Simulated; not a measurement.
# KSb3Ru2S7, a composed functional: a self-consistent calculation at fixed positions

Program: an electronic-structure code (development build), plane waves with its own PAW datasets. The cell is a crystal's, with a point defect. It was generated, and needn't be a real material.

## Input

Lengths are in Å, energies in eV and positions fractional. Keys for the starting density, mixing and convergence are left out.

```yaml
crystal:
  lattice:
    - [3.601835, 6.642229, 0.221322]
    - [-4.124405, 6.943935, 0.139971]
    - [0.065512, 0.16798, 6.122764]
  atoms:
    - { symbol: K, position: [0.981925, 0.980044, 0.511884] }
    - { symbol: Sb, position: [0.471282, 0.512097, 0.973741] }
    - { symbol: Sb, position: [0.015918, 0.473968, 0.985086] }
    - { symbol: Sb, position: [0.520866, 0.96364, 0.98149] }
    - { symbol: Ru, position: [0.665749, 0.675717, 0.604162] }
    - { symbol: Ru, position: [0.339752, 0.305521, 0.398164] }
    - { symbol: S, position: [0.669547, 0.657122, 0.253522] }
    - { symbol: S, position: [0.831577, 0.347844, 0.739919] }
    - { symbol: S, position: [0.812924, 0.78449, 0.747791] }
    - { symbol: S, position: [0.346366, 0.821994, 0.726589] }
    - { symbol: S, position: [0.174653, 0.63112, 0.24342] }
    - { symbol: S, position: [0.700081, 0.162328, 0.214069] }
    - { symbol: S, position: [0.218334, 0.17001, 0.233249] }
kpoints:
  mp_grid: { grid: [3, 3, 3], shift: [0.0, 0.0, 0.5] }
magnetization:
  spin_polarized: false
scf:
  occupations: { method: fermi_dirac }
  lower_state_search: "off"
hamiltonian:
  pseudopotentials: { kind: paw }
  xc: { exchange: { slater: 0.85, pbe: 0.15 }, correlation: vwn5 }
basis:
  ecutwfc: 420
```

## Result

- Free energy: -38312.7097 eV per cell, -2947.1315 eV per atom (its zero depends on the PAW datasets)
- Energy extrapolated to zero smearing: -38312.5166 eV per cell
- Valence electrons: 128
- k-points at the start of the run: 14
- Spin: not polarised

Electrons near each atom are the smooth valence density's integral over a sphere (radii in Å: K 1.40, Sb 1.40, Ru 1.40, S 1.32). The spheres may overlap, only waves up to 11 Å⁻¹ are summed, and the values aren't ionic charges.

| Atom | Electrons |
|---|---|
| K 1 | 7.99 |
| Sb 2 | 13.01 |
| Sb 3 | 13.00 |
| Sb 4 | 13.12 |
| Ru 5 | 15.92 |
| Ru 6 | 15.15 |
| S 7 | 5.42 |
| S 8 | 5.28 |
| S 9 | 5.92 |
| S 10 | 5.47 |
| S 11 | 5.32 |
| S 12 | 5.15 |
| S 13 | 5.63 |

Long-wave Fourier components of the smooth valence density, as its integral over the cell times exp(-iG·r), in electrons:

| h k l | d, Å | Re | Im |
|---|---|---|---|
| 0 1 0 | 6.936 | -17.8 | 6.64 |
| 1 1 0 | 6.770 | -22.7 | -4.78 |
| 1 0 0 | 6.483 | -19.0 | 3.87 |
| 0 0 1 | 6.115 | 8.82 | 0.64 |
| 1 1 1 | 4.668 | 12.0 | 1.50 |
| 0 1 1 | 4.601 | -29.0 | -1.05 |
| 0 1 -1 | 4.572 | 9.52 | 0.47 |
| 1 0 1 | 4.556 | -24.3 | -1.70 |
| 1 1 -1 | 4.418 | -23.9 | -2.07 |
| 1 0 -1 | 4.348 | 9.61 | -2.44 |
| 1 2 0 | 4.035 | 16.3 | 1.25 |
| 1 -1 0 | 3.854 | 15.5 | 7.32 |
| 2 1 0 | 3.768 | 16.6 | 2.07 |
| 0 2 0 | 3.468 | 7.81 | 0.83 |

This state isn't known to be the ground state.
